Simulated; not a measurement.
# Se8Zn4, a composed functional: a self-consistent calculation at fixed positions

Program: an electronic-structure code (development build), plane waves with its own PAW datasets. The cell is a known structure type with other elements put in, at an estimated volume. It was generated, and needn't be a real material.

## Input

Lengths are in Å, energies in eV and positions fractional. Keys for the starting density, mixing and convergence are left out.

```yaml
crystal:
  lattice:
    - [6.823663, 0.0, 0.0]
    - [-1.726497, 6.475004, 0.0]
    - [-0.21647, -3.470075, 5.862505]
  atoms:
    - { symbol: Se, position: [0.7089, 0.4893, 0.1221] }
    - { symbol: Se, position: [0.2911, 0.5107, 0.8779] }
    - { symbol: Se, position: [0.2228, 0.4875, 0.36] }
    - { symbol: Se, position: [0.7772, 0.5125, 0.64] }
    - { symbol: Zn, position: [0.4937, 0.3038, 0.302] }
    - { symbol: Zn, position: [0.5063, 0.6962, 0.698] }
    - { symbol: Se, position: [0.222, 0.983, 0.362] }
    - { symbol: Se, position: [0.778, 0.017, 0.638] }
    - { symbol: Zn, position: [0.4943, 0.7474, 0.3027] }
    - { symbol: Zn, position: [0.5057, 0.2526, 0.6973] }
    - { symbol: Se, position: [0.7089, 0.9893, 0.1221] }
    - { symbol: Se, position: [0.2911, 0.0107, 0.8779] }
kpoints:
  mp_grid: { grid: [3, 3, 3], shift: [0.5, 0.5, 0.0] }
magnetization:
  spin_polarized: false
scf:
  occupations: { method: cold, width: 0.097 }
  lower_state_search: "off"
hamiltonian:
  pseudopotentials: { kind: paw }
  xc: { exchange: r2scan, correlation: pbesol }
basis:
  ecutwfc: 500
```

## Result

- Free energy: -57193.1922 eV per cell, -4766.0993 eV per atom (its zero depends on the PAW datasets)
- Energy extrapolated to zero smearing: -57193.1913 eV per cell
- Valence electrons: 176
- k-points at the start of the run: 14
- Spin: not polarised

Electrons near each atom are the smooth valence density's integral over a sphere (radii in Å: Se 1.40, Zn 1.40). The spheres may overlap, only waves up to 11 Å⁻¹ are summed, and the values aren't ionic charges.

| Atom | Electrons |
|---|---|
| Se 1 | 14.95 |
| Se 2 | 14.95 |
| Se 3 | 15.00 |
| Se 4 | 15.00 |
| Zn 5 | 11.48 |
| Zn 6 | 11.48 |
| Se 7 | 14.85 |
| Se 8 | 14.85 |
| Zn 9 | 11.47 |
| Zn 10 | 11.47 |
| Se 11 | 14.81 |
| Se 12 | 14.81 |

Long-wave Fourier components of the smooth valence density, as its integral over the cell times exp(-iG·r), in electrons:

| h k l | d, Å | Re | Im |
|---|---|---|---|
| 1 0 0 | 6.480 | -48.2 | 0.00 |
| 0 0 1 | 5.862 | -9.35 | 0.00 |
| 0 1 -1 | 5.762 | 0.44 | 0.00 |
| 0 1 0 | 5.572 | -7.43 | 0.00 |
| 1 -1 0 | 5.081 | 6.60 | 0.00 |
| 1 0 -1 | 4.812 | 3.22 | 0.00 |
| 1 -1 1 | 4.643 | -0.39 | 0.00 |
| 1 1 -1 | 4.033 | -2.31 | 0.00 |
| 1 0 1 | 3.995 | -8.08 | 0.00 |
| 1 1 0 | 3.693 | 7.24 | 0.00 |
| 0 1 -2 | 3.406 | 6.98 | 0.00 |
| 1 -1 -1 | 3.347 | -2.95 | 0.00 |
| 0 1 1 | 3.288 | 3.19 | 0.00 |
| 2 -1 0 | 3.281 | -6.19 | 0.00 |

This state isn't known to be the ground state.
